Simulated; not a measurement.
# H3Br3, PBE: a self-consistent calculation at fixed positions

Program: an electronic-structure code (development build), plane waves with its own PAW datasets. The cell is a slab in vacuum. It was generated, and needn't be a real material.

## Input

Lengths are in Å, energies in eV and positions fractional. Keys for the starting density, mixing and convergence are left out.

```yaml
crystal:
  lattice:
    - [3.913462, 0.0, 0.0]
    - [-1.777079, -3.681987, 0.0]
    - [0.0, 0.0, 24.40876825]
  atoms:
    - { symbol: H, position: [0.933744, 0.121536, 0.32436987] }
    - { symbol: H, position: [0.58778, 0.42597, 0.46775065] }
    - { symbol: H, position: [0.273897, 0.787969, 0.60156688] }
    - { symbol: Br, position: [0.236971, 0.767024, 0.39802163] }
    - { symbol: Br, position: [0.918338, 0.082527, 0.53502939] }
    - { symbol: Br, position: [0.58564, 0.437279, 0.67563013] }
kpoints:
  mp_grid: { grid: [5, 5, 1], shift: [0.0, 0.0, 0.0] }
magnetization:
  spin_polarized: false
scf:
  occupations: { method: fermi_dirac }
hamiltonian:
  pseudopotentials: { kind: paw }
  xc: pbe
basis:
  ecutwfc: 420
```

## Result

- Free energy: -8389.0426 eV per cell, -1398.1738 eV per atom (its zero depends on the PAW datasets)
- Energy extrapolated to zero smearing: -8388.9599 eV per cell
- Valence electrons: 24
- k-points at the start of the run: 13
- Spin: not polarised

Electrons near each atom are the smooth valence density's integral over a sphere (radii in Å: H 0.66, Br 1.40). The spheres may overlap, only waves up to 11 Å⁻¹ are summed, and the values aren't ionic charges.

| Atom | Electrons |
|---|---|
| H 1 | 0.37 |
| H 2 | 0.34 |
| H 3 | 0.33 |
| Br 4 | 5.74 |
| Br 5 | 5.77 |
| Br 6 | 5.73 |

Long-wave Fourier components of the smooth valence density, as its integral over the cell times exp(-iG·r), in electrons:

| h k l | d, Å | Re | Im |
|---|---|---|---|
| 0 0 1 | 24.409 | -17.6 | 3.08 |
| 0 0 2 | 12.204 | 4.53 | -1.55 |
| 0 0 3 | 8.136 | 3.81 | -2.63 |
| 0 0 4 | 6.102 | -3.18 | 3.45 |
| 0 0 5 | 4.882 | -1.03 | 1.22 |
| 0 0 6 | 4.068 | 2.22 | -7.10 |
| 0 1 0 | 3.682 | 0.26 | 0.32 |
| 0 1 1 | 3.641 | 1.43 | -3.32 |
| 0 1 -1 | 3.641 | -4.91 | 2.29 |
| 0 1 2 | 3.525 | -0.12 | 2.10 |
| 0 1 -2 | 3.525 | 8.59 | -1.36 |
| 1 0 0 | 3.524 | 0.31 | 0.04 |
| 1 0 1 | 3.488 | -5.11 | -2.32 |
| 1 0 -1 | 3.488 | 1.94 | 2.97 |

This state isn't known to be the ground state.
